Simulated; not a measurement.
# Hf2S2F6, a composed functional: a self-consistent calculation at fixed positions

Program: an electronic-structure code (development build), plane waves with its own PAW datasets. The cell is a known structure type with other elements put in, at an estimated volume. It was generated, and needn't be a real material.

## Input

Lengths are in Å, energies in eV and positions fractional. Keys for the starting density, mixing and convergence are left out.

```yaml
crystal:
  lattice:
    - [3.238158, 0.0, 0.0]
    - [1.619079, -5.267706, 0.0]
    - [0.0, 0.0, -7.697454]
  atoms:
    - { symbol: Hf, position: [0.7457, 0.5086, 0.75] }
    - { symbol: Hf, position: [0.2543, 0.4914, 0.25] }
    - { symbol: S, position: [0.0, 0.0, 0.0] }
    - { symbol: S, position: [0.0, 0.0, 0.5] }
    - { symbol: F, position: [0.0842, 0.8316, 0.75] }
    - { symbol: F, position: [0.9158, 0.1684, 0.25] }
    - { symbol: F, position: [0.6278, 0.7444, 0.0563] }
    - { symbol: F, position: [0.3722, 0.2556, 0.5563] }
    - { symbol: F, position: [0.3722, 0.2556, 0.9437] }
    - { symbol: F, position: [0.6278, 0.7444, 0.4437] }
kpoints:
  mp_grid: { grid: [6, 4, 3], shift: [0.5, 0.0, 0.5] }
magnetization:
  spin_polarized: false
scf:
  occupations: { method: fermi_dirac }
  lower_state_search: "off"
hamiltonian:
  pseudopotentials: { kind: paw }
  xc: { exchange: r2scan, correlation: pbesol }
basis:
  ecutwfc: 500
```

## Result

- Free energy: -38163.5221 eV per cell, -3816.3522 eV per atom (its zero depends on the PAW datasets)
- Energy extrapolated to zero smearing: -38163.4248 eV per cell
- Valence electrons: 106
- k-points at the start of the run: 24
- Spin: not polarised

Electrons near each atom are the smooth valence density's integral over a sphere (radii in Å: Hf 1.40, S 1.32, F 0.96). The spheres may overlap, only waves up to 11 Å⁻¹ are summed, and the values aren't ionic charges.

| Atom | Electrons |
|---|---|
| Hf 1 | 23.54 |
| Hf 2 | 23.54 |
| S 3 | 5.25 |
| S 4 | 5.25 |
| F 5 | 6.73 |
| F 6 | 6.73 |
| F 7 | 6.71 |
| F 8 | 6.71 |
| F 9 | 6.71 |
| F 10 | 6.71 |

Long-wave Fourier components of the smooth valence density, as its integral over the cell times exp(-iG·r), in electrons:

| h k l | d, Å | Re | Im |
|---|---|---|---|
| 0 1 0 | 5.268 | -29.6 | 0.00 |
| 0 1 1 | 4.347 | -4.34 | 0.00 |
| 0 1 -1 | 4.347 | 4.34 | 0.00 |
| 0 0 2 | 3.849 | -26.2 | 0.00 |
| 0 1 2 | 3.108 | 34.9 | 0.00 |
| 0 1 -2 | 3.108 | 34.9 | 0.00 |
| 1 0 0 | 3.095 | -1.23 | 0.00 |
| 1 1 0 | 3.095 | -1.23 | 0.00 |
| 1 0 1 | 2.872 | -22.6 | 0.00 |
| 1 0 -1 | 2.872 | 22.6 | 0.00 |
| 1 1 1 | 2.872 | 22.6 | 0.00 |
| 1 1 -1 | 2.872 | -22.6 | 0.00 |
| 0 2 0 | 2.634 | 10.3 | 0.00 |
| 0 2 1 | 2.492 | -5.31 | 0.00 |

This state isn't known to be the ground state.
